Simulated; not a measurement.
# N2B2C2, PBE: a self-consistent calculation at fixed positions

Program: an electronic-structure code (development build), plane waves with its own PAW datasets. The cell is a slab in vacuum. It was generated, and needn't be a real material.

## Input

Lengths are in Å, energies in eV and positions fractional. Keys for the starting density, mixing and convergence are left out.

```yaml
crystal:
  lattice:
    - [2.787119, 0.0, 0.0]
    - [1.433995, 2.42336, 0.0]
    - [0.0, 0.0, 20.57024692]
  atoms:
    - { symbol: "N", position: [0.444625, 0.554513, 0.47090429] }
    - { symbol: "N", position: [0.850924, 0.834023, 0.58678182] }
    - { symbol: B, position: [0.093285, 0.228622, 0.44686323] }
    - { symbol: B, position: [0.435368, 0.549198, 0.55442972] }
    - { symbol: C, position: [0.852444, 0.787341, 0.41321818] }
    - { symbol: C, position: [0.123387, 0.223014, 0.51866245] }
kpoints:
  mp_grid: { grid: [7, 7, 1], shift: [0.5, 0.5, 0.0] }
magnetization:
  spin_polarized: false
scf:
  occupations: { method: fermi_dirac }
  lower_state_search: "off"
hamiltonian:
  pseudopotentials: { kind: paw }
  xc: pbe
efield:
  axis: 3
  dipole_correction: true
  amplitude: 0.044
basis:
  ecutwfc: 420
```

## Result

- Free energy: -1566.4786 eV per cell, -261.0798 eV per atom (its zero depends on the PAW datasets)
- Energy extrapolated to zero smearing: -1566.4335 eV per cell
- Valence electrons: 24
- k-points at the start of the run: 25
- Spin: not polarised

Electrons near each atom are the smooth valence density's integral over a sphere (radii in Å: N 1.02, B 1.15, C 1.06). The spheres may overlap, only waves up to 11 Å⁻¹ are summed, and the values aren't ionic charges.

| Atom | Electrons |
|---|---|
| N 1 | 5.22 |
| N 2 | 4.80 |
| B 3 | 4.57 |
| B 4 | 3.88 |
| C 5 | 3.84 |
| C 6 | 4.31 |

Long-wave Fourier components of the smooth valence density, as the integral over the cell of the density times exp(-iG·r), in electrons:

| h k l | d, Å | Re | Im |
|---|---|---|---|
| 0 0 1 | 20.570 | -21.9 | 0.10 |
| 0 0 2 | 10.285 | 16.4 | -0.10 |
| 0 0 3 | 6.857 | -9.28 | -0.11 |
| 0 0 4 | 5.143 | 2.62 | 0.53 |
| 0 0 5 | 4.114 | 1.97 | -1.10 |
| 0 0 6 | 3.428 | -3.92 | 1.68 |
| 0 0 7 | 2.939 | 3.59 | -2.10 |
| 0 0 8 | 2.571 | -1.98 | 2.22 |
| 1 1 0 | 2.433 | -0.11 | 1.58 |
| 0 1 0 | 2.423 | -1.16 | 2.34 |
| 1 1 1 | 2.417 | -0.88 | -1.23 |
| 1 1 -1 | 2.417 | 0.58 | -0.92 |
| 0 1 1 | 2.407 | 0.91 | -1.11 |
| 0 1 -1 | 2.407 | 1.74 | -2.48 |

This state isn't known to be the ground state.
